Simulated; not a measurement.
# ClSn, a composed functional: a self-consistent calculation at fixed positions

Program: an electronic-structure code (development build), plane waves with its own PAW datasets. The system is an isolated atom, molecule or cluster in a periodic box.

## Input

Lengths are in Å, energies in eV and positions fractional. Keys for the starting density, mixing and convergence are left out.

```yaml
crystal:
  lattice:
    - [11.061501, 0.0, 0.0]
    - [0.0, 12.972676, 0.0]
    - [0.0, 0.0, 11.028991]
  atoms:
    - { symbol: Cl, position: [0.49007805, 0.583030325, 0.538302976], spin: 1.0 }
    - { symbol: Sn, position: [0.50992195, 0.416969675, 0.461697024], spin: 0.0 }
kpoints:
  mp_grid: { grid: [1, 1, 1], shift: [0.0, 0.0, 0.0] }
magnetization:
  spin_polarized: true
scf:
  occupations: { method: fermi_dirac }
hamiltonian:
  pseudopotentials: { kind: paw }
  xc: { exchange: r2scan, correlation: pbe }
basis:
  ecutwfc: 500
```

## Result

- Free energy: -7121.2752 eV per cell, -3560.6376 eV per atom (its zero depends on the PAW datasets)
- Energy extrapolated to zero smearing: -7121.2628 eV per cell
- Valence electrons: 21
- k-points at the start of the run: 1
- Spin: collinear
- Total spin moment of the cell: about 1.0 μB

Electrons near each atom are the smooth valence density's integral over a sphere (radii in Å: Cl 1.28, Sn 1.40). The spheres may overlap, only waves up to 11 Å⁻¹ are summed, and the values aren't ionic charges. The spin moments are the program's own, from other spheres that don't overlap.

| Atom | Electrons | Spin moment, μB |
|---|---|---|
| Cl 1 | 6.26 | 0.03 |
| Sn 2 | 12.07 | 0.13 |

Long-wave Fourier components of the smooth valence density, as its integral over the cell times exp(-iG·r), in electrons:

| h k l | d, Å | Re | Im |
|---|---|---|---|
| 0 1 0 | 12.973 | -17.5 | -3.19 |
| 1 0 0 | 11.062 | -19.9 | 0.39 |
| 0 0 1 | 11.029 | -19.4 | -1.51 |
| 1 1 0 | 8.417 | 17.3 | 2.74 |
| 1 -1 0 | 8.417 | 16.0 | -3.35 |
| 0 1 1 | 8.403 | 13.9 | 4.22 |
| 0 1 -1 | 8.403 | 18.5 | 1.72 |
| 1 0 1 | 7.810 | 18.5 | 1.05 |
| 1 0 -1 | 7.810 | 18.2 | -1.86 |
| 1 1 1 | 6.691 | -13.9 | -3.74 |
| 1 1 -1 | 6.691 | -18.0 | -1.33 |
| 1 -1 1 | 6.691 | -17.1 | 1.94 |
| 1 -1 -1 | 6.691 | -12.4 | 4.39 |
| 0 2 0 | 6.486 | 9.08 | 5.06 |

This state isn't known to be the ground state.
